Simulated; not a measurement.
# Sr4Hg4, PBE: a self-consistent calculation at fixed positions

Program: an electronic-structure code (development build), plane waves with its own PAW datasets. The cell is a crystal's, with a point defect. It was generated, and needn't be a real material.

## Input

Lengths are in Å, energies in eV and positions fractional. Keys for the starting density, mixing and convergence are left out.

```yaml
crystal:
  lattice:
    - [7.669019, 3.987017, 0.306693]
    - [0.005655, 7.962725, -0.012548]
    - [0.156484, -0.006274, 3.932252]
  atoms:
    - { symbol: Sr, position: [0.980591, 0.02054, 0.937215] }
    - { symbol: Hg, position: [0.996708, 0.521088, 0.929703] }
    - { symbol: Hg, position: [0.497959, 0.267489, 0.955126] }
    - { symbol: Hg, position: [0.539646, 0.762934, 0.997464] }
    - { symbol: Sr, position: [0.245403, 0.126336, 0.552108] }
    - { symbol: Hg, position: [0.281038, 0.586766, 0.482337] }
    - { symbol: Sr, position: [0.71517, 0.370034, 0.509297] }
    - { symbol: Sr, position: [0.738596, 0.894283, 0.507571] }
kpoints:
  mp_grid: { grid: [3, 3, 5], shift: [0.5, 0.0, 0.0] }
magnetization:
  spin_polarized: false
scf:
  occupations: { method: fermi_dirac }
  lower_state_search: "off"
hamiltonian:
  pseudopotentials: { kind: paw }
  xc: pbe
basis:
  ecutwfc: 420
```

## Result

- Free energy: -69430.9968 eV per cell, -8678.8746 eV per atom (its zero depends on the PAW datasets)
- Energy extrapolated to zero smearing: -69430.9002 eV per cell
- Valence electrons: 120
- k-points at the start of the run: 23
- Spin: not polarised

Electrons near each atom are the smooth valence density's integral over a sphere (radii in Å: Sr 1.40, Hg 1.40). The spheres may overlap, only waves up to 11 Å⁻¹ are summed, and the values aren't ionic charges.

| Atom | Electrons |
|---|---|
| Sr 1 | 8.17 |
| Hg 2 | 18.54 |
| Hg 3 | 18.65 |
| Hg 4 | 18.60 |
| Sr 5 | 8.07 |
| Hg 6 | 18.51 |
| Sr 7 | 8.14 |
| Sr 8 | 8.14 |

Long-wave Fourier components of the smooth valence density, as its integral over the cell times exp(-iG·r), in electrons:

| h k l | d, Å | Re | Im |
|---|---|---|---|
| 1 0 0 | 7.648 | -15.2 | -4.01 |
| 1 1 0 | 7.068 | -5.79 | 12.3 |
| 0 1 0 | 7.058 | -19.2 | 3.95 |
| 2 1 0 | 4.297 | 0.12 | -7.23 |
| 1 -1 0 | 4.290 | -5.50 | 9.58 |
| 1 2 0 | 3.981 | 16.9 | -18.6 |
| 0 0 1 | 3.923 | 15.9 | 14.0 |
| 2 0 0 | 3.824 | 17.7 | -2.77 |
| 1 0 1 | 3.610 | -6.16 | 16.7 |
| 2 2 0 | 3.534 | -5.11 | 17.6 |
| 0 2 0 | 3.529 | -1.49 | -6.99 |
| 0 1 -1 | 3.489 | -5.46 | 0.43 |
| 1 1 1 | 3.481 | -19.8 | -12.1 |
| 1 0 -1 | 3.381 | -4.53 | 8.07 |

This state isn't known to be the ground state.
